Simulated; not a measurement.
# K2PtBr6, PBEsol with spin-orbit coupling: a self-consistent calculation at fixed positions

Program: an electronic-structure code (development build), plane waves with its own PAW datasets. The cell is a known structure type with other elements put in, at an estimated volume. It was generated, and needn't be a real material.

## Input

Lengths are in Å, energies in eV and positions fractional. Keys for the starting density, mixing and convergence are left out.

```yaml
crystal:
  lattice:
    - [0.0, 5.012216, 5.012216]
    - [5.012216, 0.0, 5.012216]
    - [5.012216, 5.012216, 0.0]
  atoms:
    - { symbol: K, position: [0.25, 0.25, 0.25] }
    - { symbol: K, position: [0.75, 0.75, 0.75] }
    - { symbol: Pt, position: [0.0, 0.0, 0.0] }
    - { symbol: Br, position: [0.76, 0.24, 0.24] }
    - { symbol: Br, position: [0.24, 0.76, 0.24] }
    - { symbol: Br, position: [0.24, 0.76, 0.76] }
    - { symbol: Br, position: [0.76, 0.24, 0.76] }
    - { symbol: Br, position: [0.24, 0.24, 0.76] }
    - { symbol: Br, position: [0.76, 0.76, 0.24] }
kpoints:
  mp_grid: { grid: [3, 3, 3], shift: [0.0, 0.0, 0.0] }
magnetization:
  noncollinear: true
  spin_orbit: true
scf:
  occupations: { method: fermi_dirac }
hamiltonian:
  pseudopotentials: { kind: paw_fr }
  xc: pbesol
basis:
  ecutwfc: 420
```

## Result

- Free energy: -31879.5639 eV per cell, -3542.1738 eV per atom (its zero depends on the PAW datasets)
- Energy extrapolated to zero smearing: -31879.5635 eV per cell
- Valence electrons: 78
- k-points at the start of the run: 4
- Spin: spinor wavefunctions, with every site's spin moment under 0.01 μB

Electrons near each atom are the smooth valence density's integral over a sphere (radii in Å: K 1.40, Pt 1.40, Br 1.40). The spheres may overlap, only waves up to 11 Å⁻¹ are summed, and the values aren't ionic charges.

| Atom | Electrons |
|---|---|
| K 1 | 7.80 |
| K 2 | 7.80 |
| Pt 3 | 17.30 |
| Br 4 | 6.15 |
| Br 5 | 6.15 |
| Br 6 | 6.15 |
| Br 7 | 6.15 |
| Br 8 | 6.15 |
| Br 9 | 6.15 |

Long-wave Fourier components of the smooth valence density, as its integral over the cell times exp(-iG·r), in electrons:

| h k l | d, Å | Re | Im |
|---|---|---|---|
| 0 0 1 | 5.788 | 17.5 | 0.00 |
| 0 1 0 | 5.788 | 17.5 | 0.00 |
| 1 0 0 | 5.788 | 17.5 | 0.00 |
| 1 1 1 | 5.788 | 17.5 | 0.00 |
| 0 1 1 | 5.012 | 10.9 | 0.00 |
| 1 0 1 | 5.012 | 10.9 | 0.00 |
| 1 1 0 | 5.012 | 10.9 | 0.00 |
| 0 1 -1 | 3.544 | 16.2 | 0.00 |
| 1 0 -1 | 3.544 | 16.2 | 0.00 |
| 1 1 2 | 3.544 | 16.2 | 0.00 |
| 1 -1 0 | 3.544 | 16.2 | 0.00 |
| 1 2 1 | 3.544 | 16.2 | 0.00 |
| 2 1 1 | 3.544 | 16.2 | 0.00 |
| 0 1 2 | 3.022 | 10.5 | 0.00 |

This state isn't known to be the ground state.
